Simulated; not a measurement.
# Ta4Te4Se4Sn, r2SCAN: a self-consistent calculation at fixed positions

Program: an electronic-structure code (development build), plane waves with its own PAW datasets. The cell is a slab in vacuum. It was generated, and needn't be a real material.

## Input

Lengths are in Å, energies in eV and positions fractional. Keys for the starting density, mixing and convergence are left out.

```yaml
crystal:
  lattice:
    - [7.805307, 0.0, 0.0]
    - [4.084863, -6.70165, 0.0]
    - [0.0, 0.0, 17.50511]
  atoms:
    - { symbol: Ta, position: [0.906949, 0.87207, 0.31564] }
    - { symbol: Ta, position: [0.507677, 0.861802, 0.315459] }
    - { symbol: Ta, position: [0.909009, 0.469193, 0.313005] }
    - { symbol: Ta, position: [0.770465, 0.748485, 0.167815] }
    - { symbol: Te, position: [0.908799, 0.909932, 0.048543] }
    - { symbol: Te, position: [0.454793, 0.906297, 0.046675] }
    - { symbol: Te, position: [0.917453, 0.442948, 0.048128] }
    - { symbol: Te, position: [0.099686, 0.071621, 0.245815] }
    - { symbol: Se, position: [0.594751, 0.564459, 0.23167] }
    - { symbol: Se, position: [0.126632, 0.574123, 0.231565] }
    - { symbol: Se, position: [0.606018, 0.078923, 0.229286] }
    - { symbol: Se, position: [0.422977, 0.436433, 0.064663] }
    - { symbol: Sn, position: [0.108565, 0.092719, 0.099849] }
kpoints:
  mp_grid: { grid: [3, 3, 1], shift: [0.5, 0.0, 0.0] }
magnetization:
  spin_polarized: false
scf:
  occupations: { method: gaussian, width: 0.0468 }
  lower_state_search: "off"
hamiltonian:
  pseudopotentials: { kind: paw }
  xc: r2scan
basis:
  ecutwfc: 500
```

## Result

- Free energy: -95700.5117 eV per cell, -7361.5778 eV per atom (its zero depends on the PAW datasets)
- Energy extrapolated to zero smearing: -95700.5026 eV per cell
- Valence electrons: 194
- k-points at the start of the run: 5
- Spin: not polarised

Electrons near each atom are the smooth valence density's integral over a sphere (radii in Å: Ta 1.40, Te 1.40, Se 1.40, Sn 1.40). The spheres may overlap, only waves up to 11 Å⁻¹ are summed, and the values aren't ionic charges.

| Atom | Electrons |
|---|---|
| Ta 1 | 11.00 |
| Ta 2 | 10.97 |
| Ta 3 | 10.96 |
| Ta 4 | 11.09 |
| Te 5 | 14.04 |
| Te 6 | 14.17 |
| Te 7 | 14.16 |
| Te 8 | 14.29 |
| Se 9 | 15.12 |
| Se 10 | 15.12 |
| Se 11 | 15.19 |
| Se 12 | 14.57 |
| Sn 13 | 12.58 |

Long-wave Fourier components of the smooth valence density, as its integral over the cell times exp(-iG·r), in electrons:

| h k l | d, Å | Re | Im |
|---|---|---|---|
| 0 0 1 | 17.505 | 68.1 | -137 |
| 0 0 2 | 8.753 | -38.2 | -44.7 |
| 1 1 0 | 6.824 | -19.5 | -9.99 |
| 0 1 0 | 6.702 | 9.71 | 22.7 |
| 1 0 0 | 6.665 | 13.7 | 18.4 |
| 1 1 1 | 6.358 | -5.77 | 12.0 |
| 1 1 -1 | 6.358 | 5.23 | -18.4 |
| 0 1 1 | 6.259 | 21.3 | -6.69 |
| 0 1 -1 | 6.259 | -15.7 | 5.14 |
| 1 0 1 | 6.229 | 17.4 | -11.0 |
| 1 0 -1 | 6.229 | -13.5 | 8.24 |
| 0 0 3 | 5.835 | 29.4 | 8.51 |
| 1 1 2 | 5.382 | 7.76 | -5.96 |
| 1 1 -2 | 5.382 | 7.36 | 0.89 |

This state isn't known to be the ground state.
